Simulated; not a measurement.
# Li2Co2F8, a composed functional: a self-consistent calculation at fixed positions

Program: an electronic-structure code (development build), plane waves with its own PAW datasets. The cell matches entry 1000261 of the Crystallography Open Database, at 1.043 times its volume per atom.

## Input

Lengths are in Å, energies in eV and positions fractional. Keys for the starting density, mixing and convergence are left out.

```yaml
crystal:
  lattice:
    - [5.506468, 0.0, 0.0]
    - [0.0, 4.711978, 0.0]
    - [-2.305849, 0.0, 5.120237]
  atoms:
    - { symbol: Li, position: [0.5, 0.5, 0.0] }
    - { symbol: Li, position: [0.5, 0.0, 0.5] }
    - { symbol: Co, position: [0.0, 0.0, 0.0] }
    - { symbol: Co, position: [0.0, 0.5, 0.5] }
    - { symbol: F, position: [0.8532, 0.7924, 0.6668] }
    - { symbol: F, position: [0.1468, 0.2924, 0.8332] }
    - { symbol: F, position: [0.1468, 0.2076, 0.3332] }
    - { symbol: F, position: [0.8532, 0.7076, 0.1668] }
    - { symbol: F, position: [0.3249, 0.6844, 0.6239] }
    - { symbol: F, position: [0.6751, 0.1844, 0.8761] }
    - { symbol: F, position: [0.6751, 0.3156, 0.3761] }
    - { symbol: F, position: [0.3249, 0.8156, 0.1239] }
kpoints:
  mp_grid: { grid: [4, 4, 4], shift: [0.5, 0.5, 0.0] }
magnetization:
  spin_polarized: false
scf:
  occupations: { method: gaussian, width: 0.0134 }
  lower_state_search: "off"
hamiltonian:
  pseudopotentials: { kind: paw }
  xc: { exchange: slater, correlation: vwn5 }
total_charge: 1
basis:
  ecutwfc: 420
```

## Result

- Free energy: -16884.8175 eV per cell, -1407.0681 eV per atom (its zero depends on the PAW datasets)
- Energy extrapolated to zero smearing: -16884.8158 eV per cell
- Valence electrons: 95
- k-points at the start of the run: 16
- Spin: not polarised

Electrons near each atom are the smooth valence density's integral over a sphere (radii in Å: Li 1.40, Co 1.39, F 0.96). The spheres may overlap, only waves up to 11 Å⁻¹ are summed, and the values aren't ionic charges.

| Atom | Electrons |
|---|---|
| Li 1 | 3.19 |
| Li 2 | 3.19 |
| Co 3 | 17.07 |
| Co 4 | 17.07 |
| F 5 | 6.58 |
| F 6 | 6.58 |
| F 7 | 6.58 |
| F 8 | 6.58 |
| F 9 | 6.60 |
| F 10 | 6.60 |
| F 11 | 6.60 |
| F 12 | 6.60 |

Long-wave Fourier components of the smooth valence density, as its integral over the cell times exp(-iG·r), in electrons:

| h k l | d, Å | Re | Im |
|---|---|---|---|
| 1 0 0 | 5.021 | 28.5 | 0.00 |
| 0 1 1 | 3.467 | 25.7 | 0.00 |
| 0 1 -1 | 3.467 | 25.7 | 0.00 |
| 1 1 0 | 3.436 | 1.30 | 0.00 |
| 1 -1 0 | 3.436 | -1.30 | 0.00 |
| 1 1 -1 | 3.317 | 34.5 | 0.00 |
| 1 -1 -1 | 3.317 | 34.5 | 0.00 |
| 1 0 -2 | 2.791 | 18.0 | 0.00 |
| 0 0 2 | 2.560 | 16.5 | 0.00 |
| 1 1 1 | 2.542 | 13.3 | 0.00 |
| 1 -1 1 | 2.542 | 13.3 | 0.00 |
| 2 0 0 | 2.510 | 8.95 | 0.00 |
| 1 1 -2 | 2.401 | 5.80 | 0.00 |
| 1 -1 -2 | 2.401 | -5.80 | 0.00 |

This state isn't known to be the ground state.
